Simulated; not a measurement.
# Nd2Cu2As4, PBE: a self-consistent calculation at fixed positions

Program: an electronic-structure code (development build), plane waves with its own PAW datasets. The cell is a known structure type with other elements put in, then strained and with its atoms displaced. It was generated, and needn't be a real material.

## Input

Lengths are in Å, energies in eV and positions fractional. Keys for the starting density, mixing and convergence are left out.

```yaml
crystal:
  lattice:
    - [3.804114, -0.035322, 0.088182]
    - [-0.035322, 4.008273, 0.085549]
    - [0.223509, 0.216836, 9.940187]
  atoms:
    - { symbol: Nd, position: [0.245181, 0.244818, 0.235024] }
    - { symbol: Nd, position: [0.746213, 0.733777, 0.762314] }
    - { symbol: Cu, position: [0.769957, 0.276033, 0.500161] }
    - { symbol: Cu, position: [0.275524, 0.768808, 0.506162] }
    - { symbol: As, position: [0.764739, 0.216257, 0.00252] }
    - { symbol: As, position: [0.246753, 0.753811, 0.008908] }
    - { symbol: As, position: [0.743363, 0.749071, 0.34028] }
    - { symbol: As, position: [0.263926, 0.256273, 0.662616] }
kpoints:
  mp_grid: { grid: [5, 5, 2], shift: [0.5, 0.5, 0.5] }
magnetization:
  spin_polarized: false
scf:
  occupations: { method: fermi_dirac }
  lower_state_search: "off"
hamiltonian:
  pseudopotentials: { kind: paw }
  xc: pbe
basis:
  ecutwfc: 420
```

## Result

- Free energy: -47340.1879 eV per cell, -5917.5235 eV per atom (its zero depends on the PAW datasets)
- Energy extrapolated to zero smearing: -47339.6297 eV per cell
- Valence electrons: 126
- k-points at the start of the run: 25
- Spin: not polarised

Electrons near each atom are the smooth valence density's integral over a sphere (radii in Å: Nd 1.40, Cu 1.40, As 1.40). The spheres may overlap, only waves up to 11 Å⁻¹ are summed, and the values aren't ionic charges.

| Atom | Electrons |
|---|---|
| Nd 1 | 11.64 |
| Nd 2 | 11.62 |
| Cu 3 | 18.67 |
| Cu 4 | 18.68 |
| As 5 | 14.08 |
| As 6 | 14.07 |
| As 7 | 14.32 |
| As 8 | 14.35 |

Long-wave Fourier components of the smooth valence density, as its integral over the cell times exp(-iG·r), in electrons:

| h k l | d, Å | Re | Im |
|---|---|---|---|
| 0 0 1 | 9.925 | -21.2 | -0.15 |
| 0 0 2 | 4.963 | 28.0 | -3.32 |
| 0 1 0 | 4.005 | 0.89 | 0.32 |
| 1 0 0 | 3.801 | -0.69 | 0.06 |
| 0 1 1 | 3.772 | 6.36 | -1.65 |
| 0 1 -1 | 3.659 | 0.66 | 1.22 |
| 1 0 1 | 3.605 | 5.75 | -1.47 |
| 1 0 -1 | 3.496 | -0.83 | 0.54 |
| 0 0 3 | 3.308 | 8.42 | -1.16 |
| 0 1 2 | 3.186 | -16.8 | 0.50 |
| 1 0 2 | 3.087 | -21.5 | 0.90 |
| 0 1 -2 | 3.052 | 21.0 | 0.58 |
| 1 0 -2 | 2.952 | 23.0 | -0.07 |
| 1 -1 0 | 2.784 | -15.9 | 1.92 |

This state isn't known to be the ground state.
